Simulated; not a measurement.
# P4Si2Mg2, a composed functional: a self-consistent calculation at fixed positions

Program: an electronic-structure code (development build), plane waves with its own PAW datasets. The cell is strained, with displaced atoms. It was generated, and needn't be a real material.

## Input

Lengths are in Å, energies in eV and positions fractional. Keys for the starting density, mixing and convergence are left out.

```yaml
crystal:
  lattice:
    - [-0.117899, 5.751615, 0.148767]
    - [5.711507, -0.117899, -0.028149]
    - [2.821611, 2.685753, -5.033784]
  atoms:
    - { symbol: P, position: [0.661719, 0.116612, 0.263498] }
    - { symbol: P, position: [0.851459, 0.921916, 0.761971] }
    - { symbol: P, position: [0.069555, 0.614753, 0.264946] }
    - { symbol: P, position: [0.368069, 0.347569, 0.739193] }
    - { symbol: Si, position: [0.982725, 0.986914, 0.0223] }
    - { symbol: Si, position: [0.753109, 0.246723, 0.503442] }
    - { symbol: Mg, position: [0.238828, 0.73643, 0.501748] }
    - { symbol: Mg, position: [0.501049, 0.506042, 0.988388] }
kpoints:
  mp_grid: { grid: [4, 4, 4], shift: [0.0, 0.5, 0.5] }
magnetization:
  spin_polarized: false
scf:
  occupations: { method: gaussian, width: 0.2855 }
  lower_state_search: "off"
hamiltonian:
  pseudopotentials: { kind: paw }
  xc: { exchange: r2scan, correlation: pbesol }
basis:
  ecutwfc: 500
```

## Result

- Free energy: -8190.6343 eV per cell, -1023.8293 eV per atom (its zero depends on the PAW datasets)
- Energy extrapolated to zero smearing: -8190.6343 eV per cell
- Valence electrons: 48
- k-points at the start of the run: 32
- Spin: not polarised

Electrons near each atom are the smooth valence density's integral over a sphere (radii in Å: P 1.39, Si 1.40, Mg 1.40). The spheres may overlap, only waves up to 11 Å⁻¹ are summed, and the values aren't ionic charges.

| Atom | Electrons |
|---|---|
| P 1 | 4.81 |
| P 2 | 4.88 |
| P 3 | 4.88 |
| P 4 | 4.69 |
| Si 5 | 3.62 |
| Si 6 | 3.83 |
| Mg 7 | 9.08 |
| Mg 8 | 9.01 |

Long-wave Fourier components of the smooth valence density, as its integral over the cell times exp(-iG·r), in electrons:

| h k l | d, Å | Re | Im |
|---|---|---|---|
| 1 0 0 | 5.115 | -4.37 | -3.93 |
| 0 0 1 | 5.089 | -0.67 | 0.47 |
| 0 1 1 | 4.996 | -3.82 | -5.07 |
| 0 1 0 | 4.961 | -5.70 | 5.29 |
| 1 0 1 | 4.895 | -5.21 | 4.08 |
| 1 -1 0 | 4.133 | -0.08 | 1.44 |
| 1 1 1 | 3.968 | 0.01 | -0.82 |
| 1 -1 -1 | 3.278 | 18.3 | -8.65 |
| 1 1 0 | 3.175 | 16.1 | 9.21 |
| 1 -1 1 | 3.143 | 16.4 | 8.35 |
| 1 1 2 | 3.085 | 16.2 | -6.03 |
| 1 0 -1 | 2.989 | -7.33 | 7.98 |
| 0 1 2 | 2.927 | -7.49 | 6.13 |
| 0 1 -1 | 2.906 | -5.88 | -5.59 |

This state isn't known to be the ground state.
